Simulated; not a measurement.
# Tl6Tm2, r2SCAN: a self-consistent calculation at fixed positions

Program: an electronic-structure code (development build), plane waves with its own PAW datasets. The cell matches entry 2311054 of the Crystallography Open Database, at 1.040 times its volume per atom.

## Input

Lengths are in Å, energies in eV and positions fractional. Keys for the starting density, mixing and convergence are left out.

```yaml
crystal:
  lattice:
    - [4.71687902, 0.0, 4.71687902]
    - [0.0, 4.71687902, 0.0]
    - [4.71687902, 0.0, -4.71687902]
  atoms:
    - { symbol: Tl, position: [0.25, 0.5, 0.75] }
    - { symbol: Tl, position: [0.75, 0.5, 0.25] }
    - { symbol: Tl, position: [0.0, 0.0, 0.5] }
    - { symbol: Tl, position: [0.5, 0.0, 0.0] }
    - { symbol: Tl, position: [0.25, 0.5, 0.25] }
    - { symbol: Tl, position: [0.75, 0.5, 0.75] }
    - { symbol: Tm, position: [0.0, 0.0, 0.0] }
    - { symbol: Tm, position: [0.5, 0.0, 0.5] }
kpoints:
  mp_grid: { grid: [3, 4, 3], shift: [0.5, 0.5, 0.5] }
magnetization:
  spin_polarized: true
scf:
  occupations: { method: fermi_dirac }
hamiltonian:
  pseudopotentials: { kind: paw }
  xc: r2scan
basis:
  ecutwfc: 500
```

## Result

- Free energy: -94599.6417 eV per cell, -11824.9552 eV per atom (its zero depends on the PAW datasets)
- Energy extrapolated to zero smearing: -94599.5341 eV per cell
- Valence electrons: 124
- k-points at the start of the run: 18 (the crystal's symmetry wasn't imposed)
- Spin: collinear
- Total spin moment of the cell: about 2.9 μB

Electrons near each atom are the smooth valence density's integral over a sphere (radii in Å: Tl 1.40, Tm 1.40). The spheres may overlap, only waves up to 11 Å⁻¹ are summed, and the values aren't ionic charges. The spin moments are the program's own, from other spheres that don't overlap.

| Atom | Electrons | Spin moment, μB |
|---|---|---|
| Tl 1 | 11.36 | -0.01 |
| Tl 2 | 11.36 | -0.01 |
| Tl 3 | 11.36 | 0.00 |
| Tl 4 | 11.36 | 0.00 |
| Tl 5 | 11.36 | -0.01 |
| Tl 6 | 11.36 | -0.01 |
| Tm 7 | 20.75 | 1.47 |
| Tm 8 | 20.75 | 1.47 |

Long-wave Fourier components of the smooth valence density, as its integral over the cell times exp(-iG·r), in electrons:

| h k l | d, Å | Re | Im |
|---|---|---|---|
| 1 0 -1 | 4.717 | 18.6 | 0.00 |
| 0 1 0 | 4.717 | 18.6 | 0.00 |
| 1 0 1 | 4.717 | 18.6 | 0.00 |
| 0 0 2 | 3.335 | 17.7 | 0.00 |
| 1 1 1 | 3.335 | 17.6 | 0.00 |
| 1 1 -1 | 3.335 | 17.6 | 0.00 |
| 1 -1 1 | 3.335 | 17.6 | 0.00 |
| 1 -1 -1 | 3.335 | 17.6 | 0.00 |
| 2 0 0 | 3.335 | 17.7 | 0.00 |
| 0 1 2 | 2.723 | 66.5 | 0.00 |
| 0 1 -2 | 2.723 | 66.5 | 0.00 |
| 2 1 0 | 2.723 | 66.5 | 0.00 |
| 2 -1 0 | 2.723 | 66.5 | 0.00 |
| 2 0 -2 | 2.358 | 57.1 | 0.00 |

This state isn't known to be the ground state. An open f shell has many self-consistent states, and a run often ends in a higher one.
